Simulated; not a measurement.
# Ta2Br10, r2SCAN: a self-consistent calculation at fixed positions

Program: an electronic-structure code (development build), plane waves with its own PAW datasets. The cell is a known structure type with other elements put in, at an estimated volume. It was generated, and needn't be a real material.

## Input

Lengths are in Å, energies in eV and positions fractional. Keys for the starting density, mixing and convergence are left out.

```yaml
crystal:
  lattice:
    - [6.524169, 0.0, 0.0]
    - [-3.130085, 6.372408, 0.0]
    - [-0.150328, -3.555732, 8.999716]
  atoms:
    - { symbol: Ta, position: [0.89344, 0.77745, 0.27635] }
    - { symbol: Ta, position: [0.10656, 0.22255, 0.72365] }
    - { symbol: Br, position: [0.2479, 0.18731, 0.45515] }
    - { symbol: Br, position: [0.7521, 0.81269, 0.54485] }
    - { symbol: Br, position: [0.12329, 0.61827, 0.35255] }
    - { symbol: Br, position: [0.87671, 0.38173, 0.64745] }
    - { symbol: Br, position: [0.69257, 0.99432, 0.25183] }
    - { symbol: Br, position: [0.30743, 0.00568, 0.74817] }
    - { symbol: Br, position: [0.54584, 0.41557, 0.16637] }
    - { symbol: Br, position: [0.45416, 0.58443, 0.83363] }
    - { symbol: Br, position: [0.07785, 0.81505, 0.06369] }
    - { symbol: Br, position: [0.92215, 0.18495, 0.93631] }
kpoints:
  mp_grid: { grid: [3, 3, 2], shift: [0.0, 0.0, 0.5] }
magnetization:
  spin_polarized: false
scf:
  occupations: { method: fermi_dirac }
  lower_state_search: "off"
hamiltonian:
  pseudopotentials: { kind: paw }
  xc: r2scan
basis:
  ecutwfc: 500
```

## Result

- Free energy: -47830.0704 eV per cell, -3985.8392 eV per atom (its zero depends on the PAW datasets)
- Energy extrapolated to zero smearing: -47830.0703 eV per cell
- Valence electrons: 96
- k-points at the start of the run: 9
- Spin: not polarised

Electrons near each atom are the smooth valence density's integral over a sphere (radii in Å: Ta 1.40, Br 1.40). The spheres may overlap, only waves up to 11 Å⁻¹ are summed, and the values aren't ionic charges.

| Atom | Electrons |
|---|---|
| Ta 1 | 11.03 |
| Ta 2 | 11.03 |
| Br 3 | 6.13 |
| Br 4 | 6.13 |
| Br 5 | 6.12 |
| Br 6 | 6.12 |
| Br 7 | 6.12 |
| Br 8 | 6.12 |
| Br 9 | 6.12 |
| Br 10 | 6.12 |
| Br 11 | 6.12 |
| Br 12 | 6.12 |

Long-wave Fourier components of the smooth valence density, as the integral over the cell of the density times exp(-iG·r), in electrons:

| h k l | d, Å | Re | Im |
|---|---|---|---|
| 0 0 1 | 9.000 | -5.82 | 0.00 |
| 0 1 -1 | 6.082 | -23.9 | 0.00 |
| 0 1 0 | 5.927 | 5.58 | 0.00 |
| 1 0 0 | 5.754 | 19.4 | 0.00 |
| 1 -1 0 | 5.676 | 17.4 | 0.00 |
| 1 0 -1 | 5.317 | -17.6 | 0.00 |
| 1 -1 1 | 5.214 | -16.8 | 0.00 |
| 0 0 2 | 4.500 | -19.4 | 0.00 |
| 1 0 1 | 4.484 | 9.30 | 0.00 |
| 1 -1 -1 | 4.473 | 10.9 | 0.00 |
| 0 1 -2 | 4.459 | 4.34 | 0.00 |
| 0 1 1 | 4.280 | 18.7 | 0.00 |
| 1 0 -2 | 3.915 | -7.57 | 0.00 |
| 1 -1 2 | 3.857 | -9.62 | 0.00 |

This state isn't known to be the ground state.
